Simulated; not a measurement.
# Si12P24, r2SCAN: a self-consistent calculation at fixed positions

Program: an electronic-structure code (development build), plane waves with its own PAW datasets. The cell is a slab in vacuum. It was generated, and needn't be a real material.

## Input

Lengths are in Å, energies in eV and positions fractional. Keys for the starting density, mixing and convergence are left out.

```yaml
crystal:
  lattice:
    - [5.730489, 0.0, 0.0]
    - [-0.031885, -5.730133, 0.0]
    - [0.0, 0.0, 27.044872]
  atoms:
    - { symbol: Si, position: [0.984199, 0.070255, 0.167465] }
    - { symbol: Si, position: [0.974973, 0.992686, 0.361046] }
    - { symbol: Si, position: [0.001084, 0.959753, 0.576039] }
    - { symbol: Si, position: [0.515069, 0.041727, 0.058806] }
    - { symbol: Si, position: [0.477474, 0.001163, 0.26066] }
    - { symbol: Si, position: [0.519179, 0.968891, 0.472229] }
    - { symbol: Si, position: [0.016025, 0.533354, 0.055299] }
    - { symbol: Si, position: [0.014315, 0.486689, 0.269325] }
    - { symbol: Si, position: [0.002249, 0.481954, 0.483899] }
    - { symbol: Si, position: [0.478766, 0.475704, 0.163607] }
    - { symbol: Si, position: [0.506562, 0.501381, 0.358935] }
    - { symbol: Si, position: [0.471552, 0.488242, 0.574694] }
    - { symbol: P, position: [0.360275, 0.408917, 0.034772] }
    - { symbol: P, position: [0.321426, 0.392831, 0.243836] }
    - { symbol: P, position: [0.396943, 0.369715, 0.452903] }
    - { symbol: P, position: [0.903135, 0.604721, 0.180414] }
    - { symbol: P, position: [0.869866, 0.586765, 0.396233] }
    - { symbol: P, position: [0.885003, 0.604301, 0.608435] }
    - { symbol: P, position: [0.618824, 0.125538, 0.126032] }
    - { symbol: P, position: [0.637589, 0.129371, 0.343494] }
    - { symbol: P, position: [0.600892, 0.14816, 0.552851] }
    - { symbol: P, position: [0.127081, 0.927749, 0.074406] }
    - { symbol: P, position: [0.137097, 0.888402, 0.295277] }
    - { symbol: P, position: [0.085167, 0.852449, 0.496061] }
    - { symbol: P, position: [0.611309, 0.599788, 0.073967] }
    - { symbol: P, position: [0.641936, 0.58455, 0.280728] }
    - { symbol: P, position: [0.601085, 0.606246, 0.497951] }
    - { symbol: P, position: [0.167533, 0.391982, 0.129935] }
    - { symbol: P, position: [0.132759, 0.367852, 0.352913] }
    - { symbol: P, position: [0.139997, 0.356393, 0.546447] }
    - { symbol: P, position: [0.359142, 0.911785, 0.176909] }
    - { symbol: P, position: [0.345261, 0.866962, 0.393449] }
    - { symbol: P, position: [0.378623, 0.86316, 0.608195] }
    - { symbol: P, position: [0.872082, 0.135133, 0.033262] }
    - { symbol: P, position: [0.871282, 0.113813, 0.245276] }
    - { symbol: P, position: [0.859991, 0.100315, 0.4486] }
kpoints:
  mp_grid: { grid: [3, 3, 1], shift: [0.5, 0.5, 0.0] }
magnetization:
  spin_polarized: false
scf:
  occupations: { method: gaussian, width: 0.0229 }
  lower_state_search: "off"
hamiltonian:
  pseudopotentials: { kind: paw }
  xc: r2scan
basis:
  ecutwfc: 500
```

## Result

- Free energy: -25877.8432 eV per cell, -718.8290 eV per atom (its zero depends on the PAW datasets)
- Energy extrapolated to zero smearing: -25877.8408 eV per cell
- Valence electrons: 168
- k-points at the start of the run: 5
- Spin: not polarised

Electrons near each atom are the smooth valence density's integral over a sphere (radii in Å: Si 1.40, P 1.39). The spheres may overlap, only waves up to 11 Å⁻¹ are summed, and the values aren't ionic charges.

| Atom | Electrons |
|---|---|
| Si 1 | 3.61 |
| Si 2 | 4.04 |
| Si 3 | 3.44 |
| Si 4 | 4.01 |
| Si 5 | 3.57 |
| Si 6 | 3.77 |
| Si 7 | 3.62 |
| Si 8 | 4.11 |
| Si 9 | 4.02 |
| Si 10 | 3.72 |
| Si 11 | 3.74 |
| Si 12 | 3.81 |
| P 13 | 4.91 |
| P 14 | 5.00 |
| P 15 | 4.71 |
| P 16 | 4.43 |
| P 17 | 4.62 |
| P 18 | 4.29 |
| P 19 | 5.03 |
| P 20 | 4.78 |
| P 21 | 4.61 |
| P 22 | 4.70 |
| P 23 | 4.91 |
| P 24 | 4.82 |
| P 25 | 4.72 |
| P 26 | 4.76 |
| P 27 | 4.97 |
| P 28 | 5.00 |
| P 29 | 4.82 |
| P 30 | 4.97 |
| P 31 | 4.63 |
| P 32 | 4.52 |
| P 33 | 4.35 |
| P 34 | 4.70 |
| P 35 | 4.80 |
| P 36 | 4.76 |

Long-wave Fourier components of the smooth valence density, as its integral over the cell times exp(-iG·r), in electrons:

| h k l | d, Å | Re | Im |
|---|---|---|---|
| 0 0 1 | 27.045 | -31.4 | -70.9 |
| 0 0 2 | 13.522 | 21.0 | -22.3 |
| 0 0 3 | 9.015 | -8.08 | -4.58 |
| 0 0 4 | 6.761 | -0.95 | -22.5 |
| 1 0 0 | 5.730 | 0.51 | -3.05 |
| 0 1 0 | 5.730 | -2.71 | -4.51 |
| 1 0 1 | 5.606 | -2.25 | -2.04 |
| 1 0 -1 | 5.606 | 1.01 | 0.03 |
| 0 1 1 | 5.606 | -4.76 | -5.04 |
| 0 1 -1 | 5.606 | 6.69 | -5.59 |
| 0 0 5 | 5.409 | 0.64 | -5.16 |
| 1 0 2 | 5.276 | -4.11 | 2.55 |
| 1 0 -2 | 5.276 | 1.18 | -0.95 |
| 0 1 2 | 5.276 | -0.45 | -0.86 |

This state isn't known to be the ground state.
